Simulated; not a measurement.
# Ir3, PBE: a self-consistent calculation at fixed positions

Program: an electronic-structure code (development build), plane waves with its own PAW datasets. The cell is a crystal's, with a point defect. It was generated, and needn't be a real material.

## Input

Lengths are in Å, energies in eV and positions fractional. Keys for the starting density, mixing and convergence are left out.

```yaml
crystal:
  lattice:
    - [4.079909, -0.018154, -0.047954]
    - [-0.018154, 3.950093, 0.048492]
    - [-0.047954, 0.048492, 4.094413]
  atoms:
    - { symbol: Ir, position: [0.020467, 0.486701, 0.499632] }
    - { symbol: Ir, position: [0.488207, 0.996872, 0.467003] }
    - { symbol: Ir, position: [0.505204, 0.503522, 0.993902] }
kpoints:
  mp_grid: { grid: [5, 5, 5], shift: [0.5, 0.0, 0.0] }
magnetization:
  spin_polarized: false
scf:
  occupations: { method: fermi_dirac }
  lower_state_search: "off"
hamiltonian:
  pseudopotentials: { kind: paw }
  xc: pbe
basis:
  ecutwfc: 420
```

## Result

- Free energy: -35801.9301 eV per cell, -11933.9767 eV per atom (its zero depends on the PAW datasets)
- Energy extrapolated to zero smearing: -35801.8072 eV per cell
- Valence electrons: 51
- k-points at the start of the run: 63
- Spin: not polarised

Electrons near each atom are the smooth valence density's integral over a sphere (radii in Å: Ir 1.40). The spheres may overlap, only waves up to 11 Å⁻¹ are summed, and the values aren't ionic charges.

| Atom | Electrons |
|---|---|
| Ir 1 | 15.58 |
| Ir 2 | 15.62 |
| Ir 3 | 15.57 |

Long-wave Fourier components of the smooth valence density, as its integral over the cell times exp(-iG·r), in electrons:

| h k l | d, Å | Re | Im |
|---|---|---|---|
| 0 0 1 | 4.093 | -12.1 | -2.12 |
| 1 0 0 | 4.079 | -12.5 | -2.13 |
| 0 1 0 | 3.949 | -12.1 | -0.51 |
| 1 0 -1 | 2.923 | -9.53 | 0.66 |
| 0 1 1 | 2.877 | -9.17 | -1.45 |
| 1 0 1 | 2.856 | -9.62 | 3.77 |
| 1 -1 0 | 2.850 | -9.07 | 1.38 |
| 1 1 0 | 2.825 | -9.17 | -0.94 |
| 0 1 -1 | 2.808 | -8.99 | 3.01 |
| 1 -1 -1 | 2.376 | 22.2 | -3.09 |
| 1 1 1 | 2.326 | 21.4 | 1.73 |
| 1 1 -1 | 2.324 | 21.6 | -1.83 |
| 1 -1 1 | 2.303 | 21.0 | 0.57 |
| 0 0 2 | 2.046 | 17.2 | 2.85 |

This state isn't known to be the ground state.
